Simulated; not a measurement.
# BaSnAg2S4, a composed functional: a self-consistent calculation at fixed positions

Program: an electronic-structure code (development build), plane waves with its own PAW datasets. The cell is strained, with displaced atoms. It was generated, and needn't be a real material.

## Input

Lengths are in Å, energies in eV and positions fractional. Keys for the starting density, mixing and convergence are left out.

```yaml
crystal:
  lattice:
    - [-3.470008, 4.027462, 3.226776]
    - [3.450979, -4.235323, 3.453152]
    - [3.496017, 4.258159, -3.472939]
  atoms:
    - { symbol: Ba, position: [0.967259, 0.943253, 0.962346] }
    - { symbol: Sn, position: [0.49662, 0.982522, 0.491171] }
    - { symbol: Ag, position: [0.232287, 0.501847, 0.72089] }
    - { symbol: Ag, position: [0.795211, 0.534305, 0.298097] }
    - { symbol: S, position: [0.523609, 0.402856, 0.546847] }
    - { symbol: S, position: [0.842443, 0.016766, 0.476809] }
    - { symbol: S, position: [0.470594, 0.98473, 0.869676] }
    - { symbol: S, position: [0.115287, 0.600637, 0.11962] }
kpoints:
  mp_grid: { grid: [4, 4, 4], shift: [0.0, 0.5, 0.5] }
magnetization:
  spin_polarized: false
scf:
  occupations: { method: fermi_dirac }
  lower_state_search: "off"
hamiltonian:
  pseudopotentials: { kind: paw }
  xc: { exchange: { rpbe: 0.25, slater: 0.75 }, correlation: lyp }
basis:
  ecutwfc: 420
```

## Result

- Free energy: -30016.3884 eV per cell, -3752.0485 eV per atom (its zero depends on the PAW datasets)
- Energy extrapolated to zero smearing: -30016.3874 eV per cell
- Valence electrons: 86
- k-points at the start of the run: 32
- Spin: not polarised

Electrons near each atom are the smooth valence density's integral over a sphere (radii in Å: Ba 1.40, Sn 1.40, Ag 1.40, S 1.32). The spheres may overlap, only waves up to 11 Å⁻¹ are summed, and the values aren't ionic charges.

| Atom | Electrons |
|---|---|
| Ba 1 | 7.35 |
| Sn 2 | 12.68 |
| Ag 3 | 18.17 |
| Ag 4 | 18.02 |
| S 5 | 5.36 |
| S 6 | 5.62 |
| S 7 | 5.34 |
| S 8 | 5.39 |

Long-wave Fourier components of the smooth valence density, as the integral over the cell of the density times exp(-iG·r), in electrons:

| h k l | d, Å | Re | Im |
|---|---|---|---|
| 0 1 -1 | 5.354 | -2.74 | 1.12 |
| 0 0 1 | 5.337 | -15.1 | 2.34 |
| 1 -1 0 | 5.304 | -11.6 | 0.82 |
| 1 0 0 | 5.045 | -1.47 | 1.17 |
| 1 0 -1 | 4.825 | -12.6 | 0.37 |
| 0 1 0 | 4.799 | -13.4 | 7.01 |
| 1 -1 1 | 4.137 | -21.2 | 0.60 |
| 1 -1 -1 | 3.473 | 30.4 | -1.59 |
| 1 1 -1 | 3.335 | 29.6 | -2.70 |
| 0 1 -2 | 3.218 | 36.8 | -9.48 |
| 1 -2 1 | 3.196 | 37.5 | -8.69 |
| 1 0 1 | 3.074 | 34.4 | -10.0 |
| 2 -1 0 | 3.068 | 33.9 | 5.48 |
| 1 0 -2 | 2.925 | 3.43 | 4.99 |

This state isn't known to be the ground state.
